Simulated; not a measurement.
# Ta2As2, r2SCAN with spin-orbit coupling: a self-consistent calculation at fixed positions

Program: an electronic-structure code (development build), plane waves with its own PAW datasets. The cell is a known structure type with other elements put in, at an estimated volume. It was generated, and needn't be a real material.

## Input

Lengths are in Å, energies in eV and positions fractional. Keys for the starting density, mixing and convergence are left out.

```yaml
crystal:
  lattice:
    - [0.0, 3.448246, 0.0]
    - [3.448246, 0.0, 0.0]
    - [1.724123, 1.724123, -5.897225]
  atoms:
    - { symbol: Ta, position: [0.0, 0.0, 0.0] }
    - { symbol: Ta, position: [0.75, 0.25, 0.5] }
    - { symbol: As, position: [0.5, 0.5, 0.0] }
    - { symbol: As, position: [0.25, 0.75, 0.5] }
kpoints:
  mp_grid: { grid: [5, 5, 3], shift: [0.0, 0.0, 0.5] }
magnetization:
  noncollinear: true
  spin_orbit: true
scf:
  occupations: { method: fermi_dirac }
hamiltonian:
  pseudopotentials: { kind: paw_fr }
  xc: r2scan
basis:
  ecutwfc: 500
```

## Result

- Free energy: -29563.1251 eV per cell, -7390.7813 eV per atom (its zero depends on the PAW datasets)
- Energy extrapolated to zero smearing: -29563.0908 eV per cell
- Valence electrons: 56
- k-points at the start of the run: 24
- Spin: spinor wavefunctions, with every site's spin moment under 0.01 μB

Electrons near each atom are the smooth valence density's integral over a sphere (radii in Å: Ta 1.40, As 1.40). The spheres may overlap, only waves up to 11 Å⁻¹ are summed, and the values aren't ionic charges.

| Atom | Electrons |
|---|---|
| Ta 1 | 11.41 |
| Ta 2 | 11.41 |
| As 3 | 14.70 |
| As 4 | 14.70 |

Long-wave Fourier components of the smooth valence density, as its integral over the cell times exp(-iG·r), in electrons:

| h k l | d, Å | Re | Im |
|---|---|---|---|
| 0 1 0 | 3.310 | -3.37 | 3.37 |
| 1 0 0 | 3.310 | -3.37 | -3.37 |
| 0 1 1 | 3.310 | -3.37 | -3.37 |
| 1 0 1 | 3.310 | -3.37 | 3.37 |
| 0 0 2 | 2.949 | 32.8 | 0.00 |
| 0 1 -1 | 2.592 | -3.69 | -3.69 |
| 1 0 -1 | 2.592 | -3.69 | 3.69 |
| 0 1 2 | 2.592 | -3.69 | 3.69 |
| 1 0 2 | 2.592 | -3.69 | -3.69 |
| 1 1 0 | 2.253 | 24.6 | 0.00 |
| 1 1 2 | 2.253 | 24.6 | 0.00 |
| 1 -1 1 | 2.253 | 24.6 | 0.00 |
| 1 -1 -1 | 2.253 | 24.6 | 0.00 |
| 0 1 3 | 1.947 | -3.72 | -3.72 |

This state isn't known to be the ground state.
